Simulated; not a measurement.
# In4Si4N8, PBE: a self-consistent calculation at fixed positions

Program: an electronic-structure code (development build), plane waves with its own PAW datasets. The cell is a known structure type with other elements put in, then strained and with its atoms displaced. It was generated, and needn't be a real material.

## Input

Lengths are in Å, energies in eV and positions fractional. Keys for the starting density, mixing and convergence are left out.

```yaml
crystal:
  lattice:
    - [5.801041, -0.099885, -0.059194]
    - [-0.123924, 6.896594, 0.0349]
    - [-0.057187, 0.027176, 5.633553]
  atoms:
    - { symbol: In, position: [0.069956, 0.631248, 0.98522] }
    - { symbol: In, position: [0.923658, 0.370907, 0.496554] }
    - { symbol: In, position: [0.420715, 0.129337, 0.500599] }
    - { symbol: In, position: [0.57047, 0.875402, 0.994093] }
    - { symbol: Si, position: [0.067386, 0.130021, 0.001897] }
    - { symbol: Si, position: [0.928613, 0.868997, 0.497945] }
    - { symbol: Si, position: [0.431135, 0.629543, 0.501178] }
    - { symbol: Si, position: [0.57362, 0.365578, 0.994584] }
    - { symbol: "N", position: [0.054788, 0.074541, 0.348562] }
    - { symbol: "N", position: [0.955472, 0.917147, 0.849848] }
    - { symbol: "N", position: [0.444826, 0.585437, 0.848498] }
    - { symbol: "N", position: [0.560313, 0.416662, 0.354105] }
    - { symbol: "N", position: [0.098633, 0.656068, 0.410445] }
    - { symbol: "N", position: [0.89958, 0.349105, 0.905478] }
    - { symbol: "N", position: [0.395884, 0.151424, 0.902156] }
    - { symbol: "N", position: [0.605057, 0.846246, 0.408495] }
kpoints:
  mp_grid: { grid: [3, 3, 3], shift: [0.0, 0.0, 0.0] }
magnetization:
  spin_polarized: false
scf:
  occupations: { method: fermi_dirac }
  lower_state_search: "off"
hamiltonian:
  pseudopotentials: { kind: paw }
  xc: pbe
basis:
  ecutwfc: 420
```

## Result

- Free energy: -28007.3564 eV per cell, -1750.4598 eV per atom (its zero depends on the PAW datasets)
- Energy extrapolated to zero smearing: -28007.2724 eV per cell
- Valence electrons: 108
- k-points at the start of the run: 14
- Spin: not polarised

Electrons near each atom are the smooth valence density's integral over a sphere (radii in Å: In 1.40, Si 1.40, N 1.02). The spheres may overlap, only waves up to 11 Å⁻¹ are summed, and the values aren't ionic charges.

| Atom | Electrons |
|---|---|
| In 1 | 11.52 |
| In 2 | 11.52 |
| In 3 | 11.51 |
| In 4 | 11.50 |
| Si 5 | 4.12 |
| Si 6 | 4.26 |
| Si 7 | 4.07 |
| Si 8 | 4.01 |
| N 9 | 4.93 |
| N 10 | 4.92 |
| N 11 | 4.88 |
| N 12 | 4.86 |
| N 13 | 4.87 |
| N 14 | 4.89 |
| N 15 | 4.91 |
| N 16 | 4.90 |

Long-wave Fourier components of the smooth valence density, as its integral over the cell times exp(-iG·r), in electrons:

| h k l | d, Å | Re | Im |
|---|---|---|---|
| 0 1 0 | 6.893 | 0.59 | 0.22 |
| 1 0 0 | 5.797 | 0.46 | -0.09 |
| 0 0 1 | 5.633 | -0.35 | 1.58 |
| 1 -1 0 | 4.516 | -13.1 | -1.44 |
| 0 1 1 | 4.382 | 0.43 | 15.1 |
| 1 1 0 | 4.362 | -12.7 | -0.54 |
| 0 1 -1 | 4.342 | 0.37 | 15.9 |
| 1 0 -1 | 4.081 | -0.73 | -0.21 |
| 1 0 1 | 4.000 | 0.85 | -0.15 |
| 1 -1 -1 | 3.561 | 0.03 | 8.04 |
| 1 -1 1 | 3.486 | -1.41 | 6.34 |
| 1 1 -1 | 3.464 | 1.28 | 7.66 |
| 0 2 0 | 3.447 | 0.73 | 0.25 |
| 1 1 1 | 3.434 | -1.60 | 6.51 |

This state isn't known to be the ground state.
